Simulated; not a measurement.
# NiI2, a composed functional: a self-consistent calculation at fixed positions

Program: an electronic-structure code (development build), plane waves with its own PAW datasets. The cell is a known structure type with other elements put in, at an estimated volume. It was generated, and needn't be a real material.

## Input

Lengths are in Å, energies in eV and positions fractional. Keys for the starting density, mixing and convergence are left out.

```yaml
crystal:
  lattice:
    - [2.009783, 3.481045, 0.0]
    - [-2.009783, 3.481045, 0.0]
    - [0.0, 0.0, 6.750028]
  atoms:
    - { symbol: Ni, position: [0.0, 0.0, 0.0] }
    - { symbol: I, position: [0.33333, 0.33334, 0.25] }
    - { symbol: I, position: [0.66667, 0.66666, 0.75] }
kpoints:
  mp_grid: { grid: [3, 3, 2], shift: [0, 0, 0] }
magnetization:
  spin_polarized: false
scf:
  occupations: { method: gaussian, width: 0.1448 }
hamiltonian:
  pseudopotentials: { kind: paw }
  xc: { preset: r2scan0, exx: 0.193 }
basis:
  ecutwfc: 500
```

## Result

The hybrid ran on the mesh above. Its free energy and density were then corrected to a 5×5×3 mesh, by adding the change that an r2SCAN run showed between the two meshes.

- Free energy: -20898.6961 eV per cell, -6966.2320 eV per atom (its zero depends on the PAW datasets)
- Valence electrons: 52
- k-points at the start of the run: 6
- Spin: not polarised

Electrons near each atom are the smooth valence density's integral over a sphere (radii in Å: Ni 1.38, I 1.40). The spheres may overlap, only waves up to 11 Å⁻¹ are summed, and the values aren't ionic charges.

| Atom | Electrons |
|---|---|
| Ni 1 | 17.06 |
| I 2 | 15.00 |
| I 3 | 15.00 |

Long-wave Fourier components of the smooth valence density, as the integral over the cell of the density times exp(-iG·r), in electrons:

| h k l | d, Å | Re | Im |
|---|---|---|---|
| 0 0 1 | 6.750 | 16.8 | 0.00 |
| 0 1 0 | 3.481 | 3.12 | 0.00 |
| 1 0 0 | 3.481 | 3.12 | 0.00 |
| 1 1 0 | 3.481 | 3.12 | 0.00 |
| 0 0 2 | 3.375 | -7.79 | 0.00 |
| 0 1 1 | 3.094 | -4.18 | 0.00 |
| 0 1 -1 | 3.094 | 31.7 | 0.00 |
| 1 0 1 | 3.094 | -4.18 | 0.00 |
| 1 0 -1 | 3.094 | 31.7 | 0.00 |
| 1 1 1 | 3.094 | 31.7 | 0.00 |
| 1 1 -1 | 3.094 | -4.18 | 0.00 |
| 0 1 2 | 2.423 | 20.2 | 0.00 |
| 0 1 -2 | 2.423 | 20.3 | 0.00 |
| 1 0 2 | 2.423 | 20.2 | 0.00 |

This state isn't known to be the ground state. Spin polarisation was switched off, and a magnetic state may lie much lower.
